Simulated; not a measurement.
# Ho4Ge8Ir4, r2SCAN: a self-consistent calculation at fixed positions

Program: an electronic-structure code (development build), plane waves with its own PAW datasets. The cell is a slab in vacuum. It was generated, and needn't be a real material.

## Input

Lengths are in Å, energies in eV and positions fractional. Keys for the starting density, mixing and convergence are left out.

```yaml
crystal:
  lattice:
    - [4.159397, 0.0, 0.0]
    - [0.301566, -9.012431, 0.0]
    - [0.0, 0.0, 24.34655163]
  atoms:
    - { symbol: Ho, position: [0.308102, 0.92226, 0.54366807] }
    - { symbol: Ho, position: [0.312284, 0.410108, 0.5453346] }
    - { symbol: Ge, position: [0.822241, 0.640482, 0.60394789] }
    - { symbol: Ge, position: [0.811407, 0.669955, 0.4920677] }
    - { symbol: Ge, position: [0.848751, 0.173269, 0.59654469] }
    - { symbol: Ge, position: [0.813136, 0.160256, 0.4783267] }
    - { symbol: Ho, position: [0.76223, 0.661974, 0.36662998] }
    - { symbol: Ho, position: [0.283128, 0.148017, 0.4128421] }
    - { symbol: Ge, position: [0.331118, 0.491975, 0.40563443] }
    - { symbol: Ge, position: [0.906246, 0.012851, 0.36024552] }
    - { symbol: Ge, position: [0.842998, 0.305474, 0.34912542] }
    - { symbol: Ge, position: [0.339216, 0.820513, 0.41356874] }
    - { symbol: Ir, position: [0.809712, 0.872701, 0.64569717] }
    - { symbol: Ir, position: [0.834225, 0.896086, 0.45279207] }
    - { symbol: Ir, position: [0.798881, 0.448483, 0.4396908] }
    - { symbol: Ir, position: [0.78217, 0.433311, 0.65087458] }
kpoints:
  mp_grid: { grid: [4, 2, 1], shift: [0.0, 0.0, 0.0] }
magnetization:
  spin_polarized: false
scf:
  occupations: { method: fermi_dirac }
  lower_state_search: standard
hamiltonian:
  pseudopotentials: { kind: paw }
  xc: r2scan
efield:
  axis: 3
  dipole_correction: true
basis:
  ecutwfc: 500
```

## Result

- Free energy: -127526.1092 eV per cell, -7970.3818 eV per atom (its zero depends on the PAW datasets)
- Energy extrapolated to zero smearing: -127525.3330 eV per cell
- Valence electrons: 264
- k-points at the start of the run: 6
- Spin: not polarised

Electrons near each atom are the smooth valence density's integral over a sphere (radii in Å: Ho 1.40, Ge 1.40, Ir 1.40). The spheres may overlap, only waves up to 11 Å⁻¹ are summed, and the values aren't ionic charges.

| Atom | Electrons |
|---|---|
| Ho 1 | 18.78 |
| Ho 2 | 18.75 |
| Ge 3 | 13.38 |
| Ge 4 | 13.36 |
| Ge 5 | 12.66 |
| Ge 6 | 13.19 |
| Ho 7 | 19.27 |
| Ho 8 | 19.34 |
| Ge 9 | 13.68 |
| Ge 10 | 13.16 |
| Ge 11 | 12.88 |
| Ge 12 | 13.44 |
| Ir 13 | 15.71 |
| Ir 14 | 16.53 |
| Ir 15 | 16.56 |
| Ir 16 | 15.87 |

Long-wave Fourier components of the smooth valence density, as the integral over the cell of the density times exp(-iG·r), in electrons:

| h k l | d, Å | Re | Im |
|---|---|---|---|
| 0 0 1 | 24.347 | -214 | -22.1 |
| 0 0 2 | 12.173 | 97.2 | 35.8 |
| 0 1 0 | 9.012 | -4.04 | 5.78 |
| 0 1 1 | 8.452 | -2.95 | -8.81 |
| 0 1 -1 | 8.452 | 4.95 | -1.03 |
| 0 0 3 | 8.116 | 14.9 | -36.3 |
| 0 1 2 | 7.243 | 8.59 | 7.30 |
| 0 1 -2 | 7.243 | 2.38 | -2.42 |
| 0 0 4 | 6.087 | -66.3 | 24.5 |
| 0 1 3 | 6.031 | -7.82 | -2.14 |
| 0 1 -3 | 6.031 | -12.1 | 3.56 |
| 0 1 4 | 5.044 | 2.39 | -1.65 |
| 0 1 -4 | 5.044 | 15.7 | -2.77 |
| 0 0 5 | 4.869 | 52.5 | -6.79 |

This state isn't known to be the ground state. Spin polarisation was switched off, and a magnetic state may lie much lower.
